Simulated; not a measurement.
# EuGa3, PBE: a self-consistent calculation at fixed positions

Program: an electronic-structure code (development build), plane waves with its own PAW datasets. The cell is a known structure type with other elements put in, then strained and with its atoms displaced. It was generated, and needn't be a real material.

## Input

Lengths are in Å, energies in eV and positions fractional. Keys for the starting density, mixing and convergence are left out.

```yaml
crystal:
  lattice:
    - [4.354551, 0.175254, 0.096618]
    - [0.175254, 4.482832, -0.022159]
    - [0.096618, -0.022159, 4.415082]
  atoms:
    - { symbol: Eu, position: [0.989648, 0.962628, 0.072038] }
    - { symbol: Ga, position: [0.004522, 0.468121, 0.499244] }
    - { symbol: Ga, position: [0.534281, 0.001863, 0.530473] }
    - { symbol: Ga, position: [0.542686, 0.505305, 0.994637] }
kpoints:
  mp_grid: { grid: [4, 4, 4], shift: [0.0, 0.5, 0.5] }
magnetization:
  spin_polarized: false
scf:
  occupations: { method: fermi_dirac }
  lower_state_search: "off"
hamiltonian:
  pseudopotentials: { kind: paw }
  xc: pbe
basis:
  ecutwfc: 420
```

## Result

- Free energy: -20110.5230 eV per cell, -5027.6308 eV per atom (its zero depends on the PAW datasets)
- Energy extrapolated to zero smearing: -20110.1335 eV per cell
- Valence electrons: 56
- k-points at the start of the run: 32
- Spin: not polarised

Electrons near each atom are the smooth valence density's integral over a sphere (radii in Å: Eu 1.40, Ga 1.40). The spheres may overlap, only waves up to 11 Å⁻¹ are summed, and the values aren't ionic charges.

| Atom | Electrons |
|---|---|
| Eu 1 | 14.84 |
| Ga 2 | 11.90 |
| Ga 3 | 11.92 |
| Ga 4 | 11.89 |

Long-wave Fourier components of the smooth valence density, as its integral over the cell times exp(-iG·r), in electrons:

| h k l | d, Å | Re | Im |
|---|---|---|---|
| 0 1 0 | 4.472 | 1.82 | 1.06 |
| 0 0 1 | 4.412 | 0.79 | -3.22 |
| 1 0 0 | 4.341 | 2.45 | 5.65 |
| 1 1 0 | 3.247 | 0.27 | 0.76 |
| 1 0 1 | 3.166 | -0.56 | -5.10 |
| 0 1 -1 | 3.161 | -1.63 | 7.15 |
| 0 1 1 | 3.121 | 0.37 | 1.60 |
| 1 0 -1 | 3.027 | -0.39 | 7.59 |
| 1 -1 0 | 2.998 | 0.49 | 0.21 |
| 1 1 1 | 2.646 | 32.4 | -5.45 |
| 1 1 -1 | 2.585 | 30.3 | 3.93 |
| 1 -1 1 | 2.526 | 30.0 | -11.3 |
| 1 -1 -1 | 2.436 | 30.7 | -1.94 |
| 0 2 0 | 2.236 | 28.1 | 5.37 |

This state isn't known to be the ground state.
